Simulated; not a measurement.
# Sr2V2O6, PBE: a self-consistent calculation at fixed positions

Program: an electronic-structure code (development build), plane waves with its own PAW datasets. The cell matches entry 1512117 of the Crystallography Open Database, at 0.992 times its volume per atom.

## Input

Lengths are in Å, energies in eV and positions fractional. Keys for the starting density, mixing and convergence are left out.

```yaml
crystal:
  lattice:
    - [3.83040161, 0.0, 3.83040161]
    - [0.0, 3.83040161, 0.0]
    - [3.83040161, 0.0, -3.83040161]
  atoms:
    - { symbol: Sr, position: [0.0, 0.5, 0.5] }
    - { symbol: Sr, position: [0.5, 0.5, 0.0] }
    - { symbol: V, position: [0.0, 0.0, 0.0], spin: 2.0 }
    - { symbol: V, position: [0.5, 0.0, 0.5], spin: -2.0 }
    - { symbol: O, position: [0.25, 0.0, 0.25] }
    - { symbol: O, position: [0.75, 0.0, 0.75] }
    - { symbol: O, position: [0.0, 0.5, 0.0] }
    - { symbol: O, position: [0.5, 0.5, 0.5] }
    - { symbol: O, position: [0.25, 0.0, 0.75] }
    - { symbol: O, position: [0.75, 0.0, 0.25] }
kpoints:
  mp_grid: { grid: [4, 5, 4], shift: [0.0, 0.0, 0.0] }
magnetization:
  spin_polarized: true
scf:
  occupations: { method: fermi_dirac }
hamiltonian:
  pseudopotentials: { kind: paw }
  xc: pbe
basis:
  ecutwfc: 420
```

## Result

- Free energy: -16330.4958 eV per cell, -1633.0496 eV per atom (its zero depends on the PAW datasets)
- Energy extrapolated to zero smearing: -16330.4345 eV per cell
- Valence electrons: 82
- k-points at the start of the run: 18
- Spin: collinear
- Total spin moment of the cell: about -0.5 μB

Electrons near each atom are the smooth valence density's integral over a sphere (radii in Å: Sr 1.40, V 1.40, O 0.95). The spheres may overlap, only waves up to 11 Å⁻¹ are summed, and the values aren't ionic charges. The spin moments are the program's own, from other spheres that don't overlap.

| Atom | Electrons | Spin moment, μB |
|---|---|---|
| Sr 1 | 8.10 | 0.00 |
| Sr 2 | 8.10 | 0.00 |
| V 3 | 13.59 | -0.20 |
| V 4 | 13.59 | -0.20 |
| O 5 | 5.74 | 0.00 |
| O 6 | 5.74 | 0.00 |
| O 7 | 5.74 | -0.01 |
| O 8 | 5.74 | -0.01 |
| O 9 | 5.74 | 0.00 |
| O 10 | 5.74 | 0.00 |

Long-wave Fourier components of the smooth valence density, as its integral over the cell times exp(-iG·r), in electrons:

| h k l | d, Å | Re | Im |
|---|---|---|---|
| 0 1 0 | 3.830 | 17.3 | 0.00 |
| 1 0 1 | 3.830 | 17.3 | 0.00 |
| 1 0 -1 | 3.830 | 17.3 | 0.00 |
| 0 0 2 | 2.708 | 14.9 | 0.00 |
| 1 1 1 | 2.708 | 14.9 | 0.00 |
| 1 1 -1 | 2.708 | 14.9 | 0.00 |
| 1 -1 1 | 2.708 | 14.9 | 0.00 |
| 1 -1 -1 | 2.708 | 14.9 | 0.00 |
| 2 0 0 | 2.708 | 14.9 | 0.00 |
| 0 1 2 | 2.212 | -13.9 | 0.00 |
| 0 1 -2 | 2.212 | -13.9 | 0.00 |
| 2 1 0 | 2.212 | -13.9 | 0.00 |
| 2 -1 0 | 2.212 | -13.9 | 0.00 |
| 0 2 0 | 1.915 | 31.8 | 0.00 |

This state isn't known to be the ground state.
